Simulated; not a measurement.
# Ag2Ge2La, r2SCAN with spin-orbit coupling: a self-consistent calculation at fixed positions

Program: an electronic-structure code (development build), plane waves with its own PAW datasets. The cell is a known structure type with other elements put in, then strained and with its atoms displaced. It was generated, and needn't be a real material.

## Input

Lengths are in Å, energies in eV and positions fractional. Keys for the starting density, mixing and convergence are left out.

```yaml
crystal:
  lattice:
    - [0.040513, 4.396567, 0.00861]
    - [4.286093, 0.040513, 0.037276]
    - [2.117131, 2.207875, -5.551833]
  atoms:
    - { symbol: Ag, position: [0.782068, 0.244701, 0.522558] }
    - { symbol: Ag, position: [0.232323, 0.707604, 0.532414] }
    - { symbol: Ge, position: [0.40562, 0.405058, 0.229989] }
    - { symbol: Ge, position: [0.603158, 0.613874, 0.753544] }
    - { symbol: La, position: [0.996449, 0.006678, 0.002333] }
kpoints:
  mp_grid: { grid: [5, 5, 3], shift: [0.5, 0.0, 0.5] }
magnetization:
  noncollinear: true
  spin_orbit: true
scf:
  occupations: { method: fermi_dirac }
hamiltonian:
  pseudopotentials: { kind: paw_fr }
  xc: r2scan
basis:
  ecutwfc: 500
```

## Result

- Free energy: -30045.6363 eV per cell, -6009.1273 eV per atom (its zero depends on the PAW datasets)
- Energy extrapolated to zero smearing: -30045.6136 eV per cell
- Valence electrons: 77
- k-points at the start of the run: 38
- Spin: spinor wavefunctions, with every site's spin moment under 0.01 μB

Electrons near each atom are the smooth valence density's integral over a sphere (radii in Å: Ag 1.40, Ge 1.40, La 1.40). The spheres may overlap, only waves up to 11 Å⁻¹ are summed, and the values aren't ionic charges.

| Atom | Electrons |
|---|---|
| Ag 1 | 18.27 |
| Ag 2 | 18.30 |
| Ge 3 | 13.01 |
| Ge 4 | 13.21 |
| La 5 | 8.12 |

Long-wave Fourier components of the smooth valence density, as its integral over the cell times exp(-iG·r), in electrons:

| h k l | d, Å | Re | Im |
|---|---|---|---|
| 0 0 1 | 5.574 | -23.2 | 5.71 |
| 1 0 0 | 4.095 | -7.62 | 0.42 |
| 1 0 1 | 4.085 | -12.1 | 0.54 |
| 0 1 0 | 4.023 | -15.2 | 0.27 |
| 0 1 1 | 3.977 | -6.49 | -0.27 |
| 1 1 1 | 3.097 | -1.73 | 0.90 |
| 1 -1 0 | 3.040 | -1.62 | 5.84 |
| 1 0 -1 | 2.843 | 8.81 | -1.23 |
| 1 0 2 | 2.833 | 19.1 | 0.13 |
| 0 1 -1 | 2.831 | 17.2 | -0.10 |
| 0 0 2 | 2.787 | 7.46 | -10.1 |
| 0 1 2 | 2.784 | 15.0 | 0.59 |
| 1 1 0 | 2.725 | 31.0 | 1.82 |
| 1 1 2 | 2.691 | 22.5 | -5.61 |

This state isn't known to be the ground state.
